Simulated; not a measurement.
# Co2InCl, r2SCAN: a self-consistent calculation at fixed positions

Program: an electronic-structure code (development build), plane waves with its own PAW datasets. The cell is a known structure type with other elements put in, then strained and with its atoms displaced. It was generated, and needn't be a real material.

## Input

Lengths are in Å, energies in eV and positions fractional. Keys for the starting density, mixing and convergence are left out.

```yaml
crystal:
  lattice:
    - [0.030955, 3.31237, 3.169636]
    - [3.244808, -0.052341, 3.252932]
    - [3.229976, 3.380834, -0.037508]
  atoms:
    - { symbol: Co, position: [0.263015, 0.251073, 0.250782] }
    - { symbol: Co, position: [0.764795, 0.743237, 0.736092] }
    - { symbol: In, position: [0.001698, 0.947511, 0.014479] }
    - { symbol: Cl, position: [0.499899, 0.523199, 0.489022] }
kpoints:
  mp_grid: { grid: [5, 5, 5], shift: [0.5, 0.5, 0.0] }
magnetization:
  spin_polarized: false
scf:
  occupations: { method: methfessel_paxton, width: 0.0102 }
  lower_state_search: "off"
hamiltonian:
  pseudopotentials: { kind: paw }
  xc: r2scan
basis:
  ecutwfc: 500
```

## Result

- Free energy: -16954.1028 eV per cell, -4238.5257 eV per atom (its zero depends on the PAW datasets)
- Energy extrapolated to zero smearing: -16954.1028 eV per cell
- Valence electrons: 54
- k-points at the start of the run: 63
- Spin: not polarised

Electrons near each atom are the smooth valence density's integral over a sphere (radii in Å: Co 1.39, In 1.40, Cl 1.28). The spheres may overlap, only waves up to 11 Å⁻¹ are summed, and the values aren't ionic charges.

| Atom | Electrons |
|---|---|
| Co 1 | 16.14 |
| Co 2 | 16.15 |
| In 3 | 11.50 |
| Cl 4 | 6.15 |

Long-wave Fourier components of the smooth valence density, as its integral over the cell times exp(-iG·r), in electrons:

| h k l | d, Å | Re | Im |
|---|---|---|---|
| 0 1 0 | 3.836 | 3.43 | 3.57 |
| 0 0 1 | 3.811 | 3.23 | -1.18 |
| 1 1 1 | 3.757 | 6.11 | 2.31 |
| 1 0 0 | 3.709 | 4.62 | -0.10 |
| 1 0 1 | 3.371 | -14.3 | 0.65 |
| 1 1 0 | 3.228 | -14.6 | 3.83 |
| 0 1 1 | 3.222 | -14.4 | 0.09 |
| 0 1 -1 | 2.375 | 29.6 | 1.42 |
| 1 1 2 | 2.335 | 29.5 | 1.05 |
| 1 -1 0 | 2.323 | 29.0 | -3.88 |
| 1 2 1 | 2.297 | 28.3 | 2.32 |
| 2 1 1 | 2.290 | 28.8 | -1.41 |
| 1 0 -1 | 2.264 | 28.6 | -2.42 |
| 1 0 2 | 2.037 | 4.96 | -1.14 |

This state isn't known to be the ground state.
